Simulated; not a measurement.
# Au4Rb4Mn2, LDA: a self-consistent calculation at fixed positions

Program: an electronic-structure code (development build), plane waves with its own PAW datasets. The cell is a known structure type with other elements put in, then strained and with its atoms displaced. It was generated, and needn't be a real material.

## Input

Lengths are in Å, energies in eV and positions fractional. Keys for the starting density, mixing and convergence are left out.

```yaml
crystal:
  lattice:
    - [-0.011247, -0.001249, 6.571841]
    - [7.225297, -0.0139, -0.012326]
    - [3.605063, 6.821585, -3.293384]
  atoms:
    - { symbol: Au, position: [0.893083, 0.324607, 0.788598] }
    - { symbol: Au, position: [0.151591, 0.676705, 0.267729] }
    - { symbol: Au, position: [0.608564, 0.103024, 0.232232] }
    - { symbol: Au, position: [0.368735, 0.92265, 0.799272] }
    - { symbol: Rb, position: [0.188321, 0.162269, 0.344216] }
    - { symbol: Rb, position: [0.869413, 0.809767, 0.733886] }
    - { symbol: Rb, position: [0.325562, 0.44665, 0.709467] }
    - { symbol: Rb, position: [0.660763, 0.520661, 0.28442] }
    - { symbol: Mn, position: [0.269758, 0.080302, 0.982473] }
    - { symbol: Mn, position: [0.749526, 0.03517, 0.982892] }
kpoints:
  mp_grid: { grid: [3, 3, 3], shift: [0.0, 0.5, 0.0] }
magnetization:
  spin_polarized: false
scf:
  occupations: { method: fermi_dirac }
  lower_state_search: "off"
hamiltonian:
  pseudopotentials: { kind: paw }
  xc: lda
basis:
  ecutwfc: 420
```

## Result

- Free energy: -71817.5608 eV per cell, -7181.7561 eV per atom (its zero depends on the PAW datasets)
- Energy extrapolated to zero smearing: -71817.1997 eV per cell
- Valence electrons: 142
- k-points at the start of the run: 14
- Spin: not polarised

Electrons near each atom are the smooth valence density's integral over a sphere (radii in Å: Au 1.40, Rb 1.40, Mn 1.40). The spheres may overlap, only waves up to 11 Å⁻¹ are summed, and the values aren't ionic charges.

| Atom | Electrons |
|---|---|
| Au 1 | 17.87 |
| Au 2 | 17.74 |
| Au 3 | 17.83 |
| Au 4 | 17.83 |
| Rb 5 | 7.47 |
| Rb 6 | 7.46 |
| Rb 7 | 7.53 |
| Rb 8 | 7.46 |
| Mn 9 | 14.35 |
| Mn 10 | 14.10 |

Long-wave Fourier components of the smooth valence density, as its integral over the cell times exp(-iG·r), in electrons:

| h k l | d, Å | Re | Im |
|---|---|---|---|
| 0 0 1 | 6.828 | 28.5 | 3.03 |
| 0 1 0 | 6.397 | 31.1 | -12.8 |
| 0 1 1 | 6.376 | 35.7 | -6.90 |
| 1 0 -1 | 5.923 | -4.78 | -3.10 |
| 1 0 0 | 5.921 | -2.77 | -6.59 |
| 1 -1 -1 | 4.870 | -1.28 | -2.85 |
| 1 1 0 | 4.853 | -4.95 | 1.89 |
| 1 -1 0 | 3.969 | -35.0 | -3.41 |
| 1 1 -1 | 3.961 | -38.6 | 1.92 |
| 1 -1 -2 | 3.960 | 33.5 | 13.6 |
| 1 1 1 | 3.950 | 29.4 | -9.42 |
| 0 1 -1 | 3.858 | 21.9 | -12.4 |
| 0 1 2 | 3.845 | 21.4 | -1.09 |
| 1 0 -2 | 3.743 | -7.88 | -3.17 |

This state isn't known to be the ground state.
